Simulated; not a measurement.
# Ga4Ni2Y2, LDA: a self-consistent calculation at fixed positions

Program: an electronic-structure code (development build), plane waves with its own PAW datasets. The cell is strained, with displaced atoms. It was generated, and needn't be a real material.

## Input

Lengths are in Å, energies in eV and positions fractional. Keys for the starting density, mixing and convergence are left out.

```yaml
crystal:
  lattice:
    - [4.111723, -0.032173, 0.02189]
    - [2.094996, -4.994377, 0.020104]
    - [-0.035079, 0.012066, -6.767403]
  atoms:
    - { symbol: Ga, position: [0.332779, 0.27853, 0.927337] }
    - { symbol: Ga, position: [0.643508, 0.725651, 0.4461] }
    - { symbol: Ga, position: [0.637818, 0.686554, 0.073483] }
    - { symbol: Ga, position: [0.35926, 0.26852, 0.557374] }
    - { symbol: Ni, position: [0.765011, 0.407428, 0.77068], spin: 2, spin_axis: [0.138, -0.68306, -0.7172] }
    - { symbol: Ni, position: [0.182052, 0.598347, 0.270845], spin: 2, spin_axis: [-0.12149, -0.84961, 0.51322] }
    - { symbol: "Y", position: [0.101467, 0.845593, 0.761173] }
    - { symbol: "Y", position: [0.927291, 0.13368, 0.244028] }
kpoints:
  mp_grid: { grid: [5, 4, 3], shift: [0.0, 0.0, 0.5] }
magnetization:
  noncollinear: true
  spin_orbit: false
scf:
  occupations: { method: fermi_dirac }
hamiltonian:
  pseudopotentials: { kind: paw }
  xc: lda
basis:
  ecutwfc: 420
```

## Result

- Free energy: -33870.9850 eV per cell, -4233.8731 eV per atom (its zero depends on the PAW datasets)
- Energy extrapolated to zero smearing: -33870.9313 eV per cell
- Valence electrons: 110
- k-points at the start of the run: 31
- Spin: spinor wavefunctions, with every site's spin moment under 0.01 μB

Electrons near each atom are the smooth valence density's integral over a sphere (radii in Å: Ga 1.40, Ni 1.38, Y 1.40). The spheres may overlap, only waves up to 11 Å⁻¹ are summed, and the values aren't ionic charges.

| Atom | Electrons |
|---|---|
| Ga 1 | 12.29 |
| Ga 2 | 12.27 |
| Ga 3 | 12.31 |
| Ga 4 | 12.24 |
| Ni 5 | 17.84 |
| Ni 6 | 17.84 |
| Y 7 | 8.94 |
| Y 8 | 8.97 |

Long-wave Fourier components of the smooth valence density, as its integral over the cell times exp(-iG·r), in electrons:

| h k l | d, Å | Re | Im |
|---|---|---|---|
| 0 0 1 | 6.767 | -0.06 | 0.18 |
| 0 1 0 | 4.978 | -26.1 | 0.39 |
| 0 1 -1 | 4.016 | -24.4 | -2.74 |
| 0 1 1 | 4.003 | 19.9 | -2.65 |
| 1 1 0 | 3.821 | -4.07 | -1.55 |
| 1 0 0 | 3.779 | -5.56 | -0.74 |
| 0 0 2 | 3.384 | -13.1 | 7.47 |
| 1 1 -1 | 3.343 | -8.05 | -8.01 |
| 1 1 1 | 3.312 | 14.1 | -2.84 |
| 1 0 -1 | 3.311 | 10.3 | 6.94 |
| 1 0 1 | 3.288 | -7.60 | -2.30 |
| 0 1 -2 | 2.803 | 9.15 | 3.24 |
| 0 1 2 | 2.794 | 11.5 | -5.10 |
| 1 2 0 | 2.602 | 10.8 | 2.61 |

This state isn't known to be the ground state.
